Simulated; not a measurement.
# NdSb2Ni2, a composed functional: a self-consistent calculation at fixed positions

Program: an electronic-structure code (development build), plane waves with its own PAW datasets. The cell is a known structure type with other elements put in, then strained and with its atoms displaced. It was generated, and needn't be a real material.

## Input

Lengths are in Å, energies in eV and positions fractional. Keys for the starting density, mixing and convergence are left out.

```yaml
crystal:
  lattice:
    - [-0.015308, 4.312889, -0.00795]
    - [4.319956, -0.015308, 0.001552]
    - [2.150461, 2.158331, -5.232005]
  atoms:
    - { symbol: Nd, position: [0.998875, 0.99804, 0.995858] }
    - { symbol: Sb, position: [0.401019, 0.38767, 0.262024] }
    - { symbol: Sb, position: [0.632004, 0.637321, 0.719351] }
    - { symbol: Ni, position: [0.777413, 0.215721, 0.505123] }
    - { symbol: Ni, position: [0.265518, 0.755946, 0.486417] }
kpoints:
  mp_grid: { grid: [5, 5, 4], shift: [0.0, 0.5, 0.5] }
magnetization:
  spin_polarized: false
scf:
  occupations: { method: fermi_dirac, width: 0.0301 }
  lower_state_search: standard
hamiltonian:
  pseudopotentials: { kind: paw }
  xc: { exchange: r2scan, correlation: pbe }
basis:
  ecutwfc: 500
```

## Result

- Free energy: -32031.0133 eV per cell, -6406.2027 eV per atom (its zero depends on the PAW datasets)
- Energy extrapolated to zero smearing: -32030.9983 eV per cell
- Valence electrons: 80
- k-points at the start of the run: 50
- Spin: not polarised

Electrons near each atom are the smooth valence density's integral over a sphere (radii in Å: Nd 1.40, Sb 1.40, Ni 1.38). The spheres may overlap, only waves up to 11 Å⁻¹ are summed, and the values aren't ionic charges.

| Atom | Electrons |
|---|---|
| Nd 1 | 11.50 |
| Sb 2 | 13.42 |
| Sb 3 | 13.45 |
| Ni 4 | 17.92 |
| Ni 5 | 17.93 |

Long-wave Fourier components of the smooth valence density, as its integral over the cell times exp(-iG·r), in electrons:

| h k l | d, Å | Re | Im |
|---|---|---|---|
| 0 0 1 | 5.229 | -25.4 | -0.79 |
| 0 1 0 | 3.994 | -2.70 | 1.66 |
| 1 0 1 | 3.992 | -6.25 | 1.17 |
| 0 1 1 | 3.992 | -6.43 | 0.36 |
| 1 0 0 | 3.982 | -6.26 | 1.60 |
| 1 -1 0 | 3.063 | -1.92 | 5.62 |
| 1 1 1 | 3.041 | -3.51 | -1.35 |
| 1 0 2 | 2.716 | 24.3 | 0.20 |
| 0 1 -1 | 2.714 | 13.7 | -2.14 |
| 0 1 2 | 2.712 | 20.0 | 0.95 |
| 1 0 -1 | 2.706 | 18.3 | -2.18 |
| 1 -1 1 | 2.647 | 26.9 | -4.92 |
| 1 -1 -1 | 2.639 | 28.9 | -6.40 |
| 1 1 2 | 2.631 | 25.8 | 0.92 |

This state isn't known to be the ground state.
